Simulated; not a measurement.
# Zr4Ga4, PBE: a self-consistent calculation at fixed positions

Program: an electronic-structure code (development build), plane waves with its own PAW datasets. The cell is a crystal's, with a point defect. It was generated, and needn't be a real material.

## Input

Lengths are in Å, energies in eV and positions fractional. Keys for the starting density, mixing and convergence are left out.

```yaml
crystal:
  lattice:
    - [-0.032961, 3.887491, -0.00283]
    - [3.932995, -0.032961, 0.017608]
    - [1.903183, 1.934791, -10.444416]
  atoms:
    - { symbol: Zr, position: [0.326628, 0.332264, 0.335805] }
    - { symbol: Ga, position: [0.087122, 0.585509, 0.831265] }
    - { symbol: Ga, position: [0.409031, 0.911477, 0.17718] }
    - { symbol: Ga, position: [0.664897, 0.668831, 0.667651] }
    - { symbol: Zr, position: [0.209079, 0.192592, 0.606011] }
    - { symbol: Zr, position: [0.961169, 0.446188, 0.10496] }
    - { symbol: Zr, position: [0.559547, 0.047672, 0.897793] }
    - { symbol: Ga, position: [0.798008, 0.795951, 0.398017] }
kpoints:
  mp_grid: { grid: [5, 5, 2], shift: [0.0, 0.0, 0.5] }
magnetization:
  spin_polarized: false
scf:
  occupations: { method: fermi_dirac, width: 0.0524 }
  lower_state_search: "off"
hamiltonian:
  pseudopotentials: { kind: paw }
  xc: pbe
basis:
  ecutwfc: 420
```

## Result

- Free energy: -31869.5641 eV per cell, -3983.6955 eV per atom (its zero depends on the PAW datasets)
- Energy extrapolated to zero smearing: -31869.5243 eV per cell
- Valence electrons: 100
- k-points at the start of the run: 25
- Spin: not polarised

Electrons near each atom are the smooth valence density's integral over a sphere (radii in Å: Zr 1.40, Ga 1.40). The spheres may overlap, only waves up to 11 Å⁻¹ are summed, and the values aren't ionic charges.

| Atom | Electrons |
|---|---|
| Zr 1 | 10.30 |
| Ga 2 | 12.33 |
| Ga 3 | 12.43 |
| Ga 4 | 12.30 |
| Zr 5 | 9.95 |
| Zr 6 | 9.93 |
| Zr 7 | 9.87 |
| Ga 8 | 12.02 |

Long-wave Fourier components of the smooth valence density, as its integral over the cell times exp(-iG·r), in electrons:

| h k l | d, Å | Re | Im |
|---|---|---|---|
| 0 0 1 | 10.451 | -1.30 | 0.23 |
| 0 0 2 | 5.226 | -12.8 | 0.91 |
| 0 1 0 | 3.871 | -3.23 | 11.0 |
| 0 1 1 | 3.858 | -3.51 | -10.2 |
| 1 0 1 | 3.822 | -2.87 | 0.09 |
| 1 0 0 | 3.821 | -3.36 | -1.73 |
| 0 0 3 | 3.484 | -1.44 | -1.73 |
| 0 1 -1 | 3.438 | 2.60 | 5.96 |
| 0 1 2 | 3.412 | 1.94 | -7.02 |
| 1 0 2 | 3.397 | 2.42 | 10.5 |
| 1 0 -1 | 3.393 | 4.71 | -9.56 |
| 0 1 -2 | 2.877 | 6.93 | -6.01 |
| 0 1 3 | 2.852 | 6.75 | 6.87 |
| 1 0 3 | 2.849 | 6.65 | -1.01 |

This state isn't known to be the ground state.
